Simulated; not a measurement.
# Ir4B4Cu4, PBE: a self-consistent calculation at fixed positions

Program: an electronic-structure code (development build), plane waves with its own PAW datasets. The cell is strained, with displaced atoms. It was generated, and needn't be a real material.

## Input

Lengths are in Å, energies in eV and positions fractional. Keys for the starting density, mixing and convergence are left out.

```yaml
crystal:
  lattice:
    - [-0.001418, 4.431986, 3.291316]
    - [0.000274, -4.431987, 3.291318]
    - [5.059486, -0.000966, -3.292196]
  atoms:
    - { symbol: Ir, position: [0.619893, 0.587936, 0.253211] }
    - { symbol: Ir, position: [0.342998, 0.39562, 0.713963] }
    - { symbol: Ir, position: [0.179516, 0.587635, 0.26095] }
    - { symbol: Ir, position: [0.328873, 0.867661, 0.762382] }
    - { symbol: B, position: [0.641533, 0.288437, 0.987226] }
    - { symbol: B, position: [0.353463, 0.735252, 0.071188] }
    - { symbol: B, position: [0.472477, 0.585064, 0.514131] }
    - { symbol: B, position: [0.092242, 0.936807, 0.463304] }
    - { symbol: Cu, position: [0.821638, 0.52867, 0.705827] }
    - { symbol: Cu, position: [0.856874, 0.229214, 0.334777] }
    - { symbol: Cu, position: [0.956191, 0.080935, 0.83199] }
    - { symbol: Cu, position: [0.280197, 0.145594, 0.257908] }
kpoints:
  mp_grid: { grid: [4, 4, 4], shift: [0.5, 0.5, 0.0] }
magnetization:
  spin_polarized: false
scf:
  occupations: { method: fermi_dirac }
  lower_state_search: "off"
hamiltonian:
  pseudopotentials: { kind: paw }
  xc: pbe
basis:
  ecutwfc: 420
```

## Result

- Free energy: -74863.5612 eV per cell, -6238.6301 eV per atom (its zero depends on the PAW datasets)
- Energy extrapolated to zero smearing: -74863.5161 eV per cell
- Valence electrons: 156
- k-points at the start of the run: 32
- Spin: not polarised

Electrons near each atom are the smooth valence density's integral over a sphere (radii in Å: Ir 1.40, B 1.15, Cu 1.40). The spheres may overlap, only waves up to 11 Å⁻¹ are summed, and the values aren't ionic charges.

| Atom | Electrons |
|---|---|
| Ir 1 | 16.63 |
| Ir 2 | 16.45 |
| Ir 3 | 16.79 |
| Ir 4 | 16.38 |
| B 5 | 3.12 |
| B 6 | 3.27 |
| B 7 | 3.98 |
| B 8 | 3.02 |
| Cu 9 | 18.65 |
| Cu 10 | 18.69 |
| Cu 11 | 18.42 |
| Cu 12 | 18.87 |

Long-wave Fourier components of the smooth valence density, as its integral over the cell times exp(-iG·r), in electrons:

| h k l | d, Å | Re | Im |
|---|---|---|---|
| 0 0 1 | 5.059 | -9.25 | -1.92 |
| 1 0 -1 | 4.685 | 4.68 | -9.47 |
| 0 1 -1 | 4.684 | 23.7 | -1.47 |
| 0 1 0 | 4.684 | -14.5 | -17.4 |
| 1 0 0 | 4.683 | 9.89 | -11.2 |
| 1 -1 0 | 4.432 | 8.35 | 0.24 |
| 1 -1 -1 | 3.334 | -1.47 | 0.16 |
| 1 -1 1 | 3.333 | 10.5 | 5.66 |
| 1 1 -1 | 3.291 | 2.88 | -1.71 |
| 1 0 -2 | 2.844 | 3.27 | -6.58 |
| 0 1 -2 | 2.843 | -5.34 | -15.6 |
| 0 1 1 | 2.843 | 0.59 | 5.76 |
| 1 0 1 | 2.842 | -6.64 | 2.13 |
| 1 1 -2 | 2.759 | -3.07 | -5.28 |

This state isn't known to be the ground state.
